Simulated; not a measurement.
# Er2Ag2Sn2, a composed functional: a self-consistent calculation at fixed positions

Program: an electronic-structure code (development build), plane waves with its own PAW datasets. The cell is a known structure type with other elements put in, at an estimated volume. It was generated, and needn't be a real material.

## Input

Lengths are in Å, energies in eV and positions fractional. Keys for the starting density, mixing and convergence are left out.

```yaml
crystal:
  lattice:
    - [2.311519, 4.003667, 0.0]
    - [-2.311519, 4.003667, 0.0]
    - [0.0, 0.0, 7.240317]
  atoms:
    - { symbol: Er, position: [0.0, 0.0, 0.0] }
    - { symbol: Er, position: [0.0, 0.0, 0.5] }
    - { symbol: Ag, position: [0.3333, 0.3334, 0.6907] }
    - { symbol: Ag, position: [0.6666, 0.6667, 0.1907] }
    - { symbol: Sn, position: [0.3333, 0.3334, 0.2802] }
    - { symbol: Sn, position: [0.6666, 0.6667, 0.7802] }
kpoints:
  mp_grid: { grid: [5, 5, 3], shift: [0.0, 0.0, 0.5] }
magnetization:
  spin_polarized: false
scf:
  occupations: { method: fermi_dirac, width: 0.0531 }
  lower_state_search: "off"
hamiltonian:
  pseudopotentials: { kind: paw }
  xc: { exchange: { pbe: 0.76, rpw86: 0.24 }, correlation: pbe }
basis:
  ecutwfc: 420
```

## Result

- Free energy: -51482.0555 eV per cell, -8580.3426 eV per atom (its zero depends on the PAW datasets)
- Energy extrapolated to zero smearing: -51481.8074 eV per cell
- Valence electrons: 110
- k-points at the start of the run: 24
- Spin: not polarised

Electrons near each atom are the smooth valence density's integral over a sphere (radii in Å: Er 1.40, Ag 1.40, Sn 1.40). The spheres may overlap, only waves up to 11 Å⁻¹ are summed, and the values aren't ionic charges.

| Atom | Electrons |
|---|---|
| Er 1 | 20.03 |
| Er 2 | 20.03 |
| Ag 3 | 18.25 |
| Ag 4 | 18.25 |
| Sn 5 | 12.45 |
| Sn 6 | 12.45 |

Long-wave Fourier components of the smooth valence density, as its integral over the cell times exp(-iG·r), in electrons:

| h k l | d, Å | Re | Im |
|---|---|---|---|
| 0 1 0 | 4.004 | 8.89 | 0.01 |
| 1 0 0 | 4.004 | 8.89 | -0.01 |
| 1 1 0 | 4.004 | 8.91 | 0.00 |
| 0 0 2 | 3.620 | -6.05 | -12.2 |
| 0 1 1 | 3.504 | 6.78 | 11.8 |
| 0 1 -1 | 3.504 | -6.78 | 11.9 |
| 1 0 1 | 3.504 | 6.78 | 11.9 |
| 1 0 -1 | 3.504 | -6.78 | 11.8 |
| 1 1 1 | 3.504 | -6.78 | -11.9 |
| 1 1 -1 | 3.504 | 6.78 | -11.9 |
| 0 1 2 | 2.685 | 42.2 | 5.07 |
| 0 1 -2 | 2.685 | 42.2 | -5.08 |
| 1 0 2 | 2.685 | 42.2 | 5.08 |
| 1 0 -2 | 2.685 | 42.2 | -5.07 |

This state isn't known to be the ground state.
